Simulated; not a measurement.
# Sr8O7P, PBE: a self-consistent calculation at fixed positions

Program: an electronic-structure code (development build), plane waves with its own PAW datasets. The cell is a crystal's, with a point defect. It was generated, and needn't be a real material.

## Input

Lengths are in Å, energies in eV and positions fractional. Keys for the starting density, mixing and convergence are left out.

```yaml
crystal:
  lattice:
    - [0.0, 5.15747014, 5.15747014]
    - [5.15747014, 0.0, 5.15747014]
    - [5.15747014, 5.15747014, 0.0]
  atoms:
    - { symbol: Sr, position: [0.0, 0.0, 0.0] }
    - { symbol: Sr, position: [0.008710029, 0.008710029, 0.491289971] }
    - { symbol: Sr, position: [0.008710029, 0.491289971, 0.008710029] }
    - { symbol: Sr, position: [0.008710029, 0.491289971, 0.491289971] }
    - { symbol: Sr, position: [0.491289971, 0.008710029, 0.008710029] }
    - { symbol: Sr, position: [0.491289971, 0.008710029, 0.491289971] }
    - { symbol: Sr, position: [0.491289971, 0.491289971, 0.008710029] }
    - { symbol: Sr, position: [0.5, 0.5, 0.5] }
    - { symbol: O, position: [0.25, 0.25, 0.25] }
    - { symbol: O, position: [0.25, 0.25, 0.75] }
    - { symbol: O, position: [0.25, 0.75, 0.25] }
    - { symbol: O, position: [0.25, 0.75, 0.75] }
    - { symbol: O, position: [0.75, 0.25, 0.25] }
    - { symbol: O, position: [0.75, 0.25, 0.75] }
    - { symbol: O, position: [0.75, 0.75, 0.25] }
    - { symbol: P, position: [0.75, 0.75, 0.75], spin: 1.0 }
kpoints:
  mp_grid: { grid: [3, 3, 3], shift: [0.0, 0.0, 0.0] }
magnetization:
  spin_polarized: true
scf:
  occupations: { method: fermi_dirac }
hamiltonian:
  pseudopotentials: { kind: paw }
  xc: pbe
basis:
  ecutwfc: 420
```

## Result

- Free energy: -33100.5143 eV per cell, -2068.7821 eV per atom (its zero depends on the PAW datasets)
- Energy extrapolated to zero smearing: -33100.4279 eV per cell
- Valence electrons: 127
- k-points at the start of the run: 4
- Spin: collinear
- Total spin moment of the cell: about 0.6 μB

Electrons near each atom are the smooth valence density's integral over a sphere (radii in Å: Sr 1.40, O 0.95, P 1.39). The spheres may overlap, only waves up to 11 Å⁻¹ are summed, and the values aren't ionic charges. The spin moments are the program's own, from other spheres that don't overlap.

| Atom | Electrons | Spin moment, μB |
|---|---|---|
| Sr 1 | 8.14 | 0.00 |
| Sr 2 | 8.23 | 0.01 |
| Sr 3 | 8.23 | 0.01 |
| Sr 4 | 8.23 | 0.01 |
| Sr 5 | 8.23 | 0.01 |
| Sr 6 | 8.23 | 0.01 |
| Sr 7 | 8.23 | 0.01 |
| Sr 8 | 8.14 | 0.00 |
| O 9 | 5.67 | 0.05 |
| O 10 | 5.62 | 0.01 |
| O 11 | 5.62 | 0.01 |
| O 12 | 5.62 | 0.01 |
| O 13 | 5.62 | 0.01 |
| O 14 | 5.62 | 0.01 |
| O 15 | 5.62 | 0.01 |
| P 16 | 4.83 | 0.26 |

Long-wave Fourier components of the smooth valence density, as its integral over the cell times exp(-iG·r), in electrons:

| h k l | d, Å | Re | Im |
|---|---|---|---|
| 0 0 1 | 5.955 | 0.00 | -4.19 |
| 0 1 0 | 5.955 | 0.00 | -4.19 |
| 1 0 0 | 5.955 | 0.00 | -4.19 |
| 1 1 1 | 5.955 | 0.00 | 4.19 |
| 0 1 1 | 5.157 | 1.79 | 0.00 |
| 1 0 1 | 5.157 | 1.79 | 0.00 |
| 1 1 0 | 5.157 | 1.79 | 0.00 |
| 0 1 -1 | 3.647 | -2.31 | 0.00 |
| 1 0 -1 | 3.647 | -2.31 | 0.00 |
| 1 1 2 | 3.647 | -2.31 | 0.00 |
| 1 2 1 | 3.647 | -2.31 | 0.00 |
| 1 -1 0 | 3.647 | -2.31 | 0.00 |
| 2 1 1 | 3.647 | -2.31 | 0.00 |
| 0 1 2 | 3.110 | 0.00 | 2.16 |

This state isn't known to be the ground state.
